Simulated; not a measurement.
# NdV, r2SCANh: a self-consistent calculation at fixed positions

Program: an electronic-structure code (development build), plane waves with its own PAW datasets. The cell is a known structure type with other elements put in, at an estimated volume. It was generated, and needn't be a real material.

## Input

Lengths are in Å, energies in eV and positions fractional. Keys for the starting density, mixing and convergence are left out.

```yaml
crystal:
  lattice:
    - [0.0, 2.813572, 2.813572]
    - [2.813572, 0.0, 2.813572]
    - [2.813572, 2.813572, 0.0]
  atoms:
    - { symbol: Nd, position: [0.0, 0.0, 0.0], spin: 3.0 }
    - { symbol: V, position: [0.5, 0.5, 0.5], spin: 2.0 }
kpoints:
  mp_grid: { grid: [6, 6, 6], shift: [0, 0, 0] }
magnetization:
  spin_polarized: true
scf:
  occupations: { method: fermi_dirac, width: 0.0173 }
hamiltonian:
  pseudopotentials: { kind: paw }
  xc: r2scanh
basis:
  ecutwfc: 500
```

## Result

- Free energy: -10258.7828 eV per cell, -5129.3914 eV per atom (its zero depends on the PAW datasets)
- Energy extrapolated to zero smearing: -10258.7827 eV per cell
- Valence electrons: 27
- k-points at the start of the run: 16
- Spin: collinear
- Total spin moment of the cell: about 7.0 μB

Electrons near each atom are the smooth valence density's integral over a sphere (radii in Å: Nd 1.40, V 1.40). The spheres may overlap, only waves up to 11 Å⁻¹ are summed, and the values aren't ionic charges. The spin moments are the program's own, from other spheres that don't overlap.

| Atom | Electrons | Spin moment, μB |
|---|---|---|
| Nd 1 | 11.76 | 3.33 |
| V 2 | 12.23 | 2.98 |

Long-wave Fourier components of the smooth valence density, as its integral over the cell times exp(-iG·r), in electrons:

| h k l | d, Å | Re | Im |
|---|---|---|---|
| 0 0 1 | 3.249 | -1.69 | 0.00 |
| 0 1 0 | 3.249 | -1.69 | 0.00 |
| 1 0 0 | 3.249 | -1.69 | 0.00 |
| 1 1 1 | 3.249 | -1.69 | 0.00 |
| 0 1 1 | 2.814 | 13.9 | 0.00 |
| 1 0 1 | 2.814 | 13.9 | 0.00 |
| 1 1 0 | 2.814 | 13.9 | 0.00 |
| 0 1 -1 | 1.990 | 8.93 | 0.00 |
| 1 0 -1 | 1.990 | 8.94 | 0.00 |
| 1 1 2 | 1.990 | 8.93 | 0.00 |
| 1 2 1 | 1.990 | 8.94 | 0.00 |
| 1 -1 0 | 1.990 | 8.93 | 0.00 |
| 2 1 1 | 1.990 | 8.93 | 0.00 |
| 0 1 2 | 1.697 | -2.84 | 0.00 |

This state isn't known to be the ground state. A hybrid can settle in a wrong state on a partly filled d or f shell, so these values are doubtful.
